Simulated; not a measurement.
# PbTiO3, a composed functional: a self-consistent calculation at fixed positions

Program: an electronic-structure code (development build), plane waves with its own PAW datasets. The cell matches entry 9011191 of the Crystallography Open Database, at 1.022 times its volume per atom.

## Input

Lengths are in Å, energies in eV and positions fractional. Keys for the starting density, mixing and convergence are left out.

```yaml
crystal:
  lattice:
    - [3.92726181, 0.0, 0.0]
    - [0.0, 3.92726181, 0.0]
    - [0.0, 0.0, 4.1972044]
  atoms:
    - { symbol: Pb, position: [0.0, 0.0, 0.0] }
    - { symbol: Ti, position: [0.5, 0.5, 0.541], spin: 1.0 }
    - { symbol: O, position: [0.5, 0.5, 0.1148] }
    - { symbol: O, position: [0.5, 0.0, 0.6208] }
    - { symbol: O, position: [0.0, 0.5, 0.6208] }
kpoints:
  mp_grid: { grid: [3, 3, 3], shift: [0, 0, 0] }
magnetization:
  spin_polarized: true
scf:
  occupations: { method: fermi_dirac, width: 0.0616 }
hamiltonian:
  pseudopotentials: { kind: paw }
  xc: { exchange: pbe, correlation: pbe, exx: { coeff: 0.375 } }
basis:
  ecutwfc: 420
```

## Result

The hybrid ran on the mesh above. Its free energy and density were then corrected to a 5×5×4 mesh, by adding the change that a PBE run showed between the two meshes.

- Free energy: -16112.4985 eV per cell, -3222.4997 eV per atom (its zero depends on the PAW datasets)
- Valence electrons: 44
- k-points at the start of the run: 6
- Spin: collinear, with every site's spin moment under 0.01 μB

Electrons near each atom are the smooth valence density's integral over a sphere (radii in Å: Pb 1.40, Ti 1.40, O 0.95). The spheres may overlap, only waves up to 11 Å⁻¹ are summed, and the values aren't ionic charges.

| Atom | Electrons |
|---|---|
| Pb 1 | 11.78 |
| Ti 2 | 11.76 |
| O 3 | 5.74 |
| O 4 | 5.76 |
| O 5 | 5.76 |

Long-wave Fourier components of the smooth valence density, as its integral over the cell times exp(-iG·r), in electrons:

| h k l | d, Å | Re | Im |
|---|---|---|---|
| 0 0 1 | 4.197 | -2.45 | 5.92 |
| 0 1 0 | 3.927 | -4.27 | 0.00 |
| 1 0 0 | 3.927 | -4.27 | 0.00 |
| 0 1 1 | 2.868 | 10.4 | 1.17 |
| 0 1 -1 | 2.868 | 10.4 | -1.17 |
| 1 0 1 | 2.868 | 10.4 | 1.17 |
| 1 0 -1 | 2.868 | 10.4 | -1.17 |
| 1 1 0 | 2.777 | 9.15 | 0.00 |
| 1 -1 0 | 2.777 | 9.15 | 0.00 |
| 1 1 1 | 2.316 | 8.12 | -6.10 |
| 1 1 -1 | 2.316 | 8.12 | 6.10 |
| 1 -1 1 | 2.316 | 8.12 | -6.10 |
| 1 -1 -1 | 2.316 | 8.12 | 6.10 |
| 0 0 2 | 2.099 | 9.75 | -12.2 |

This state isn't known to be the ground state.
